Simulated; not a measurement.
# Bi2Lu6N2S2Au4, PBE: a self-consistent calculation at fixed positions

Program: an electronic-structure code (development build), plane waves with its own PAW datasets. The cell is a stack of two films. It was generated, and needn't be a real material.

## Input

Lengths are in Å, energies in eV and positions fractional. Keys for the starting density, mixing and convergence are left out.

```yaml
crystal:
  lattice:
    - [4.84937, -0.028668, -0.253353]
    - [0.028668, -5.085997, -0.136026]
    - [-0.775699, 0.416475, 14.817256]
  atoms:
    - { symbol: Bi, position: [0.504963, 0.389161, 0.088697] }
    - { symbol: Bi, position: [0.497706, 0.366854, 0.385826] }
    - { symbol: Lu, position: [0.009913, 0.373579, 0.228806] }
    - { symbol: Lu, position: [0.989338, 0.374444, 0.534593] }
    - { symbol: Lu, position: [0.49056, 0.903606, 0.222633] }
    - { symbol: Lu, position: [0.468411, 0.875835, 0.529861] }
    - { symbol: Lu, position: [0.010005, 0.852666, 0.067099] }
    - { symbol: Lu, position: [0.993361, 0.87086, 0.380543] }
    - { symbol: "N", position: [0.02324, 0.886187, 0.23606] }
    - { symbol: "N", position: [0.992685, 0.864204, 0.542049] }
    - { symbol: S, position: [0.797146, 0.295698, 0.75708] }
    - { symbol: S, position: [0.264169, 0.773146, 0.946431] }
    - { symbol: Au, position: [0.026265, 0.528758, 0.84526] }
    - { symbol: Au, position: [0.0122, 0.031381, 0.671611] }
    - { symbol: Au, position: [0.533422, 0.542267, 0.675543] }
    - { symbol: Au, position: [0.550199, 0.057755, 0.841904] }
kpoints:
  mp_grid: { grid: [4, 4, 2], shift: [0.5, 0.5, 0.5] }
magnetization:
  spin_polarized: false
scf:
  occupations: { method: fermi_dirac }
  lower_state_search: "off"
hamiltonian:
  pseudopotentials: { kind: paw }
  xc: pbe
basis:
  ecutwfc: 420
```

## Result

- Free energy: -168361.2009 eV per cell, -10522.5751 eV per atom (its zero depends on the PAW datasets)
- Energy extrapolated to zero smearing: -168361.0507 eV per cell
- Valence electrons: 278
- k-points at the start of the run: 16
- Spin: not polarised

Electrons near each atom are the smooth valence density's integral over a sphere (radii in Å: Bi 1.40, Lu 1.40, N 1.02, S 1.32, Au 1.40). The spheres may overlap, only waves up to 11 Å⁻¹ are summed, and the values aren't ionic charges.

| Atom | Electrons |
|---|---|
| Bi 1 | 12.94 |
| Bi 2 | 12.96 |
| Lu 3 | 22.88 |
| Lu 4 | 22.86 |
| Lu 5 | 22.96 |
| Lu 6 | 22.95 |
| Lu 7 | 22.98 |
| Lu 8 | 23.07 |
| N 9 | 4.82 |
| N 10 | 4.83 |
| S 11 | 6.77 |
| S 12 | 5.74 |
| Au 13 | 18.43 |
| Au 14 | 18.17 |
| Au 15 | 18.07 |
| Au 16 | 17.80 |

Long-wave Fourier components of the smooth valence density, as its integral over the cell times exp(-iG·r), in electrons:

| h k l | d, Å | Re | Im |
|---|---|---|---|
| 0 0 1 | 14.741 | -29.8 | -14.6 |
| 0 0 2 | 7.370 | -12.0 | -20.8 |
| 0 1 0 | 5.080 | 18.6 | 17.9 |
| 0 0 3 | 4.914 | -30.8 | 13.1 |
| 0 1 -1 | 4.885 | -14.3 | 15.8 |
| 1 0 0 | 4.829 | 29.8 | -2.06 |
| 1 0 -1 | 4.737 | 6.59 | 7.61 |
| 0 1 1 | 4.725 | 8.26 | -8.83 |
| 1 0 1 | 4.455 | -11.0 | -13.5 |
| 0 1 -2 | 4.292 | 2.46 | 17.4 |
| 1 0 -2 | 4.247 | 8.24 | -10.9 |
| 0 1 2 | 4.081 | 5.22 | 18.8 |
| 1 0 2 | 3.860 | 5.51 | -6.81 |
| 0 0 4 | 3.685 | 2.33 | -19.9 |

This state isn't known to be the ground state.
